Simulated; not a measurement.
# Pb8Mo4, a composed functional: a self-consistent calculation at fixed positions

Program: an electronic-structure code (development build), plane waves with its own PAW datasets. The cell is a known structure type with other elements put in, at an estimated volume. It was generated, and needn't be a real material.

## Input

Lengths are in Å, energies in eV and positions fractional. Keys for the starting density, mixing and convergence are left out.

```yaml
crystal:
  lattice:
    - [6.219529, 0.0, 0.0]
    - [-3.109764, 5.386271, 0.0]
    - [0.0, 0.0, 10.048368]
  atoms:
    - { symbol: Pb, position: [0.833, 0.666, 0.25] }
    - { symbol: Pb, position: [0.167, 0.833, 0.75] }
    - { symbol: Pb, position: [0.334, 0.167, 0.25] }
    - { symbol: Pb, position: [0.167, 0.334, 0.75] }
    - { symbol: Pb, position: [0.833, 0.167, 0.25] }
    - { symbol: Pb, position: [0.666, 0.833, 0.75] }
    - { symbol: Mo, position: [0.3333, 0.6667, 0.063] }
    - { symbol: Mo, position: [0.6666, 0.3333, 0.563] }
    - { symbol: Mo, position: [0.3333, 0.6667, 0.437] }
    - { symbol: Mo, position: [0.6667, 0.3334, 0.937] }
    - { symbol: Pb, position: [0.0, 0.0, 0.0] }
    - { symbol: Pb, position: [0.0, 0.0, 0.5] }
kpoints:
  mp_grid: { grid: [4, 4, 2], shift: [0.0, 0.0, 0.5] }
magnetization:
  spin_polarized: false
scf:
  occupations: { method: fermi_dirac }
  lower_state_search: "off"
hamiltonian:
  pseudopotentials: { kind: paw }
  xc: { exchange: r2scan, correlation: pbe }
basis:
  ecutwfc: 500
```

## Result

- Free energy: -115199.5820 eV per cell, -9599.9652 eV per atom (its zero depends on the PAW datasets)
- Energy extrapolated to zero smearing: -115199.2576 eV per cell
- Valence electrons: 168
- k-points at the start of the run: 10
- Spin: not polarised

Electrons near each atom are the smooth valence density's integral over a sphere (radii in Å: Pb 1.40, Mo 1.40). The spheres may overlap, only waves up to 11 Å⁻¹ are summed, and the values aren't ionic charges.

| Atom | Electrons |
|---|---|
| Pb 1 | 12.06 |
| Pb 2 | 12.05 |
| Pb 3 | 12.06 |
| Pb 4 | 12.06 |
| Pb 5 | 12.05 |
| Pb 6 | 12.06 |
| Mo 7 | 12.02 |
| Mo 8 | 12.02 |
| Mo 9 | 12.02 |
| Mo 10 | 12.02 |
| Pb 11 | 12.06 |
| Pb 12 | 12.06 |

Long-wave Fourier components of the smooth valence density, as its integral over the cell times exp(-iG·r), in electrons:

| h k l | d, Å | Re | Im |
|---|---|---|---|
| 0 1 0 | 5.386 | 10.6 | 0.00 |
| 1 0 0 | 5.386 | 10.6 | 0.00 |
| 1 -1 0 | 5.386 | 10.6 | -0.01 |
| 0 0 2 | 5.024 | -12.3 | 0.00 |
| 0 1 1 | 4.747 | -3.99 | 0.00 |
| 0 1 -1 | 4.747 | 3.98 | 0.01 |
| 1 0 1 | 4.747 | 3.99 | 0.00 |
| 1 0 -1 | 4.747 | -3.98 | 0.01 |
| 1 -1 1 | 4.747 | -3.99 | 0.00 |
| 1 -1 -1 | 4.747 | 3.99 | 0.00 |
| 0 1 2 | 3.674 | -3.73 | 0.00 |
| 0 1 -2 | 3.674 | -3.73 | 0.01 |
| 1 0 2 | 3.674 | -3.73 | 0.00 |
| 1 0 -2 | 3.674 | -3.73 | -0.01 |

This state isn't known to be the ground state.
